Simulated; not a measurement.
# Ag4O4K4, r2SCAN: a self-consistent calculation at fixed positions

Program: an electronic-structure code (development build), plane waves with its own PAW datasets. The cell is a known structure type with other elements put in, at an estimated volume. It was generated, and needn't be a real material.

## Input

Lengths are in Å, energies in eV and positions fractional. Keys for the starting density, mixing and convergence are left out.

```yaml
crystal:
  lattice:
    - [0.0, 0.0, 5.41787]
    - [4.789607, -4.789607, 2.708935]
    - [4.789607, 4.789607, -2.708935]
  atoms:
    - { symbol: Ag, position: [0.1457, 0.0, 0.2914] }
    - { symbol: Ag, position: [0.1457, 0.7086, 0.0] }
    - { symbol: Ag, position: [0.8543, 0.0, 0.7086] }
    - { symbol: Ag, position: [0.8543, 0.2914, 0.0] }
    - { symbol: O, position: [0.0, 0.2893, 0.2893] }
    - { symbol: O, position: [0.2893, 0.7107, 0.2893] }
    - { symbol: O, position: [0.0, 0.7107, 0.7107] }
    - { symbol: O, position: [0.7107, 0.2893, 0.7107] }
    - { symbol: K, position: [0.1837, 0.3163, 0.6837] }
    - { symbol: K, position: [0.5, 0.3163, 0.3163] }
    - { symbol: K, position: [0.8163, 0.6837, 0.3163] }
    - { symbol: K, position: [0.5, 0.6837, 0.6837] }
kpoints:
  mp_grid: { grid: [4, 3, 3], shift: [0.5, 0.0, 0.0] }
magnetization:
  spin_polarized: false
scf:
  occupations: { method: methfessel_paxton, width: 0.058 }
  lower_state_search: "off"
hamiltonian:
  pseudopotentials: { kind: paw }
  xc: r2scan
basis:
  ecutwfc: 500
```

## Result

- Free energy: -38859.7233 eV per cell, -3238.3103 eV per atom (its zero depends on the PAW datasets)
- Energy extrapolated to zero smearing: -38859.7233 eV per cell
- Valence electrons: 136
- k-points at the start of the run: 12
- Spin: not polarised

Electrons near each atom are the smooth valence density's integral over a sphere (radii in Å: Ag 1.40, O 0.95, K 1.40). The spheres may overlap, only waves up to 11 Å⁻¹ are summed, and the values aren't ionic charges.

| Atom | Electrons |
|---|---|
| Ag 1 | 18.46 |
| Ag 2 | 18.46 |
| Ag 3 | 18.46 |
| Ag 4 | 18.46 |
| O 5 | 5.71 |
| O 6 | 5.71 |
| O 7 | 5.71 |
| O 8 | 5.71 |
| K 9 | 7.88 |
| K 10 | 7.89 |
| K 11 | 7.88 |
| K 12 | 7.89 |

Long-wave Fourier components of the smooth valence density, as the integral over the cell of the density times exp(-iG·r), in electrons:

| h k l | d, Å | Re | Im |
|---|---|---|---|
| 0 0 1 | 6.774 | 7.44 | 0.00 |
| 0 1 0 | 6.774 | 7.44 | 0.00 |
| 0 1 1 | 4.790 | -10.7 | 0.00 |
| 0 1 -1 | 4.790 | -10.7 | 0.00 |
| 1 0 0 | 4.716 | 39.0 | 0.00 |
| 1 0 -1 | 4.716 | 39.0 | 0.00 |
| 1 1 0 | 4.716 | 39.0 | 0.00 |
| 1 1 -1 | 4.716 | 39.0 | 0.00 |
| 0 0 2 | 3.387 | -28.5 | 0.00 |
| 0 2 0 | 3.387 | -28.5 | 0.00 |
| 1 0 1 | 3.360 | -7.39 | 0.00 |
| 1 0 -2 | 3.360 | -7.39 | 0.00 |
| 1 1 1 | 3.360 | -7.39 | 0.00 |
| 1 1 -2 | 3.360 | -7.39 | 0.00 |

This state isn't known to be the ground state.
